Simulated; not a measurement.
# Na5PdO6, a composed functional: a self-consistent calculation at fixed positions

Program: an electronic-structure code (development build), plane waves with its own PAW datasets. The cell is a known structure type with other elements put in, at an estimated volume. It was generated, and needn't be a real material.

## Input

Lengths are in Å, energies in eV and positions fractional. Keys for the starting density, mixing and convergence are left out.

```yaml
crystal:
  lattice:
    - [2.82325071, 4.33407752, 0.0]
    - [2.82325071, -4.33407752, 0.0]
    - [1.99586717, 0.0, -5.19669352]
  atoms:
    - { symbol: Na, position: [0.6667, 0.3333, 0.0] }
    - { symbol: Na, position: [0.3333, 0.6667, 0.0] }
    - { symbol: Na, position: [0.8263, 0.1737, 0.5] }
    - { symbol: Na, position: [0.1737, 0.8263, 0.5] }
    - { symbol: Na, position: [0.5, 0.5, 0.5] }
    - { symbol: Pd, position: [0.0, 0.0, 0.0] }
    - { symbol: O, position: [0.6552, 0.9306, 0.2129] }
    - { symbol: O, position: [0.0694, 0.3448, 0.7871] }
    - { symbol: O, position: [0.3448, 0.0694, 0.7871] }
    - { symbol: O, position: [0.9306, 0.6552, 0.2129] }
    - { symbol: O, position: [0.7974, 0.7974, 0.7994] }
    - { symbol: O, position: [0.2026, 0.2026, 0.2006] }
kpoints:
  mp_grid: { grid: [4, 4, 4], shift: [0.0, 0.0, 0.0] }
magnetization:
  spin_polarized: false
scf:
  occupations: { method: tetrahedron }
  lower_state_search: "off"
hamiltonian:
  pseudopotentials: { kind: paw }
  xc: { exchange: pbe, correlation: vwn5 }
basis:
  ecutwfc: 420
```

## Result

- Free energy: -17961.5915 eV per cell, -1496.7993 eV per atom (its zero depends on the PAW datasets)
- Valence electrons: 99
- k-points at the start of the run: 24
- Spin: not polarised

Electrons near each atom are the smooth valence density's integral over a sphere (radii in Å: Na 1.40, Pd 1.40, O 0.95). The spheres may overlap, only waves up to 11 Å⁻¹ are summed, and the values aren't ionic charges.

| Atom | Electrons |
|---|---|
| Na 1 | 8.83 |
| Na 2 | 8.83 |
| Na 3 | 8.59 |
| Na 4 | 8.59 |
| Na 5 | 8.66 |
| Pd 6 | 19.62 |
| O 7 | 5.78 |
| O 8 | 5.78 |
| O 9 | 5.78 |
| O 10 | 5.78 |
| O 11 | 5.73 |
| O 12 | 5.73 |

Long-wave Fourier components of the smooth valence density, as its integral over the cell times exp(-iG·r), in electrons:

| h k l | d, Å | Re | Im |
|---|---|---|---|
| 0 0 1 | 5.197 | 15.7 | 0.00 |
| 0 1 0 | 4.504 | 12.9 | 0.00 |
| 1 0 0 | 4.504 | 12.9 | 0.00 |
| 1 -1 0 | 4.334 | 12.5 | 0.00 |
| 0 1 1 | 4.077 | 11.6 | 0.00 |
| 1 0 1 | 4.077 | 11.6 | 0.00 |
| 1 -1 1 | 3.328 | 8.31 | 0.00 |
| 1 -1 -1 | 3.328 | 8.31 | 0.00 |
| 0 1 -1 | 2.981 | 3.69 | 0.00 |
| 1 0 -1 | 2.981 | 3.69 | 0.00 |
| 1 1 1 | 2.788 | 2.48 | 0.00 |
| 1 1 0 | 2.636 | 20.5 | 0.00 |
| 0 1 2 | 2.626 | -1.29 | 0.00 |
| 1 0 2 | 2.626 | -1.29 | 0.00 |

This state isn't known to be the ground state.
